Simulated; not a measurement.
# Hg2Ge4S8, PBE: a self-consistent calculation at fixed positions

Program: an electronic-structure code (development build), plane waves with its own PAW datasets. The cell is a known structure type with other elements put in, at an estimated volume. It was generated, and needn't be a real material.

## Input

Lengths are in Å, energies in eV and positions fractional. Keys for the starting density, mixing and convergence are left out.

```yaml
crystal:
  lattice:
    - [0.0, 5.153267, 5.153267]
    - [5.153267, 0.0, 5.153267]
    - [5.153267, 5.153267, 0.0]
  atoms:
    - { symbol: Hg, position: [0.0, 0.0, 0.0] }
    - { symbol: Hg, position: [0.25, 0.25, 0.25] }
    - { symbol: Ge, position: [0.625, 0.625, 0.625] }
    - { symbol: Ge, position: [0.125, 0.625, 0.625] }
    - { symbol: Ge, position: [0.625, 0.625, 0.125] }
    - { symbol: Ge, position: [0.625, 0.125, 0.625] }
    - { symbol: S, position: [0.388, 0.388, 0.388] }
    - { symbol: S, position: [0.414, 0.862, 0.862] }
    - { symbol: S, position: [0.388, 0.388, 0.836] }
    - { symbol: S, position: [0.862, 0.414, 0.862] }
    - { symbol: S, position: [0.836, 0.388, 0.388] }
    - { symbol: S, position: [0.862, 0.862, 0.862] }
    - { symbol: S, position: [0.388, 0.836, 0.388] }
    - { symbol: S, position: [0.862, 0.862, 0.414] }
kpoints:
  mp_grid: { grid: [3, 3, 3], shift: [0.0, 0.0, 0.0] }
magnetization:
  spin_polarized: false
scf:
  occupations: { method: fermi_dirac }
  lower_state_search: "off"
hamiltonian:
  pseudopotentials: { kind: paw }
  xc: pbe
basis:
  ecutwfc: 420
```

## Result

- Free energy: -52023.5866 eV per cell, -3715.9705 eV per atom (its zero depends on the PAW datasets)
- Energy extrapolated to zero smearing: -52023.4712 eV per cell
- Valence electrons: 144
- k-points at the start of the run: 4
- Spin: not polarised

Electrons near each atom are the smooth valence density's integral over a sphere (radii in Å: Hg 1.40, Ge 1.40, S 1.32). The spheres may overlap, only waves up to 11 Å⁻¹ are summed, and the values aren't ionic charges.

| Atom | Electrons |
|---|---|
| Hg 1 | 18.75 |
| Hg 2 | 18.75 |
| Ge 3 | 13.02 |
| Ge 4 | 13.02 |
| Ge 5 | 13.02 |
| Ge 6 | 13.02 |
| S 7 | 5.45 |
| S 8 | 5.45 |
| S 9 | 5.45 |
| S 10 | 5.45 |
| S 11 | 5.45 |
| S 12 | 5.45 |
| S 13 | 5.45 |
| S 14 | 5.45 |

Long-wave Fourier components of the smooth valence density, as its integral over the cell times exp(-iG·r), in electrons:

| h k l | d, Å | Re | Im |
|---|---|---|---|
| 0 1 0 | 5.950 | -3.41 | 3.41 |
| 1 0 0 | 5.950 | -3.41 | 3.41 |
| 1 1 1 | 5.950 | -3.41 | -3.41 |
| 0 0 1 | 5.950 | -3.41 | 3.41 |
| 1 2 1 | 3.644 | 29.3 | 0.00 |
| 1 -1 0 | 3.644 | 29.3 | 0.00 |
| 2 1 1 | 3.644 | 29.3 | 0.00 |
| 0 1 -1 | 3.644 | 29.3 | 0.00 |
| 1 0 -1 | 3.644 | 29.3 | 0.00 |
| 1 1 2 | 3.644 | 29.3 | 0.00 |
| 0 2 1 | 3.107 | 26.0 | 26.0 |
| 2 0 1 | 3.107 | 26.0 | 26.0 |
| 1 2 0 | 3.107 | 26.0 | 26.0 |
| 1 2 2 | 3.107 | 26.0 | -26.0 |

This state isn't known to be the ground state.
